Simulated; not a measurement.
# Tl3AsSe3, a composed functional: a self-consistent calculation at fixed positions

Program: an electronic-structure code (development build), plane waves with its own PAW datasets. The cell is a known structure type with other elements put in, then strained and with its atoms displaced. It was generated, and needn't be a real material.

## Input

Lengths are in Å, energies in eV and positions fractional. Keys for the starting density, mixing and convergence are left out.

```yaml
crystal:
  lattice:
    - [6.17552, 0.01323, 0.040737]
    - [-1.676004, 5.982893, -0.063628]
    - [-1.657217, -2.305441, 5.57176]
  atoms:
    - { symbol: Tl, position: [0.029767, 0.002372, 0.623019] }
    - { symbol: Tl, position: [0.653503, 0.011029, 0.00937] }
    - { symbol: Tl, position: [0.986647, 0.597378, 0.994156] }
    - { symbol: As, position: [0.42669, 0.442686, 0.44351] }
    - { symbol: Se, position: [0.396605, 0.389603, 0.042079] }
    - { symbol: Se, position: [0.059845, 0.465607, 0.424157] }
    - { symbol: Se, position: [0.406382, 0.074646, 0.427178] }
kpoints:
  mp_grid: { grid: [3, 3, 3], shift: [0.5, 0.5, 0.0] }
magnetization:
  spin_polarized: false
scf:
  occupations: { method: fermi_dirac }
  lower_state_search: "off"
hamiltonian:
  pseudopotentials: { kind: paw }
  xc:
    exchange: { pbe: { weight: 1.0, kappa: 0.935, mu: 0.1848 } }
    correlation: { pbe: { weight: 1.0, beta: 0.0724 } }
basis:
  ecutwfc: 420
```

## Result

- Free energy: -55347.7798 eV per cell, -7906.8257 eV per atom (its zero depends on the PAW datasets)
- Energy extrapolated to zero smearing: -55347.7794 eV per cell
- Valence electrons: 102
- k-points at the start of the run: 14
- Spin: not polarised

Electrons near each atom are the smooth valence density's integral over a sphere (radii in Å: Tl 1.40, As 1.40, Se 1.40). The spheres may overlap, only waves up to 11 Å⁻¹ are summed, and the values aren't ionic charges.

| Atom | Electrons |
|---|---|
| Tl 1 | 11.21 |
| Tl 2 | 11.16 |
| Tl 3 | 11.17 |
| As 4 | 14.28 |
| Se 5 | 15.01 |
| Se 6 | 15.07 |
| Se 7 | 15.11 |

Long-wave Fourier components of the smooth valence density, as the integral over the cell of the density times exp(-iG·r), in electrons:

| h k l | d, Å | Re | Im |
|---|---|---|---|
| 0 0 1 | 5.562 | -10.4 | -13.8 |
| 1 0 0 | 5.535 | -6.73 | -19.7 |
| 0 1 0 | 5.514 | -11.9 | -17.8 |
| 0 1 -1 | 5.011 | 4.49 | -4.68 |
| 1 0 -1 | 4.932 | 4.23 | 5.33 |
| 1 -1 0 | 4.931 | 4.10 | -3.94 |
| 1 -1 1 | 3.729 | -1.50 | 10.2 |
| 1 1 -1 | 3.701 | -7.82 | 2.73 |
| 1 -1 -1 | 3.652 | -1.84 | -1.99 |
| 1 0 1 | 3.355 | -10.2 | 26.0 |
| 1 1 0 | 3.335 | -16.2 | 28.4 |
| 0 1 1 | 3.322 | -9.54 | 18.2 |
| 0 1 -2 | 2.996 | -17.3 | 1.35 |
| 0 2 -1 | 2.974 | -19.0 | 6.73 |

This state isn't known to be the ground state.
